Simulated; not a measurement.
# W7Cr, PBEsol with spin-orbit coupling: a self-consistent calculation at fixed positions

Program: an electronic-structure code (development build), plane waves with its own PAW datasets. The cell is a crystal's, with a point defect. It was generated, and needn't be a real material.

## Input

Lengths are in Å, energies in eV and positions fractional. Keys for the starting density, mixing and convergence are left out.

```yaml
crystal:
  lattice:
    - [-1.605184, 1.629457, 4.996019]
    - [4.861424, -1.619463, 1.677299]
    - [1.600224, 4.810111, 1.689773]
  atoms:
    - { symbol: W, position: [0.996303, 0.000308, 0.007105], spin: 1, spin_axis: [-0.29213, 0.29655, 0.90924] }
    - { symbol: W, position: [0.507285, 0.004466, 0.489644], spin: 1, spin_axis: [-0.29213, 0.29655, 0.90924] }
    - { symbol: W, position: [0.760039, 0.510045, 0.24829], spin: 1, spin_axis: [-0.29213, 0.29655, 0.90924] }
    - { symbol: W, position: [0.247553, 0.487634, 0.765756], spin: 1, spin_axis: [-0.29213, 0.29655, 0.90924] }
    - { symbol: W, position: [0.114622, 0.257043, 0.386958], spin: 1, spin_axis: [-0.29213, 0.29655, 0.90924] }
    - { symbol: W, position: [0.6281, 0.242266, 0.871153], spin: 1, spin_axis: [-0.29213, 0.29655, 0.90924] }
    - { symbol: W, position: [0.376916, 0.756687, 0.129935], spin: 1, spin_axis: [-0.29213, 0.29655, 0.90924] }
    - { symbol: Cr, position: [0.884855, 0.748687, 0.624127], spin: 3, spin_axis: [-0.29213, 0.29655, 0.90924] }
kpoints:
  mp_grid: { grid: [4, 4, 4], shift: [0.5, 0.5, 0.5] }
magnetization:
  noncollinear: true
  spin_orbit: true
scf:
  occupations: { method: fermi_dirac }
hamiltonian:
  pseudopotentials: { kind: paw_fr }
  xc: pbesol
basis:
  ecutwfc: 420
```

## Result

- Free energy: -75312.2291 eV per cell, -9414.0286 eV per atom (its zero depends on the PAW datasets)
- Energy extrapolated to zero smearing: -75312.1587 eV per cell
- Valence electrons: 112
- k-points at the start of the run: 64
- Spin: spinor wavefunctions, with every site's spin moment under 0.01 μB

Electrons near each atom are the smooth valence density's integral over a sphere (radii in Å: W 1.40, Cr 1.40). The spheres may overlap, only waves up to 11 Å⁻¹ are summed, and the values aren't ionic charges.

| Atom | Electrons |
|---|---|
| W 1 | 12.44 |
| W 2 | 12.39 |
| W 3 | 12.41 |
| W 4 | 12.41 |
| W 5 | 12.41 |
| W 6 | 12.43 |
| W 7 | 12.38 |
| Cr 8 | 13.34 |

Long-wave Fourier components of the smooth valence density, as its integral over the cell times exp(-iG·r), in electrons:

| h k l | d, Å | Re | Im |
|---|---|---|---|
| 0 1 0 | 5.319 | 0.48 | 0.45 |
| 1 0 0 | 4.817 | 2.68 | 1.72 |
| 0 0 1 | 4.673 | -0.65 | 0.09 |
| 1 0 1 | 4.638 | -1.20 | -0.29 |
| 1 -1 0 | 3.829 | -0.28 | -0.28 |
| 0 1 1 | 3.801 | 1.04 | -1.26 |
| 1 1 1 | 3.532 | -1.19 | -0.91 |
| 1 -1 1 | 3.461 | 0.69 | 3.27 |
| 1 1 0 | 3.358 | -3.08 | 2.23 |
| 0 1 -1 | 3.278 | -0.64 | -0.20 |
| 1 0 -1 | 2.760 | -1.11 | -2.82 |
| 2 0 1 | 2.738 | -2.02 | -1.25 |
| 0 2 0 | 2.660 | -2.36 | 0.14 |
| 1 0 2 | 2.659 | 3.08 | -3.22 |

This state isn't known to be the ground state.
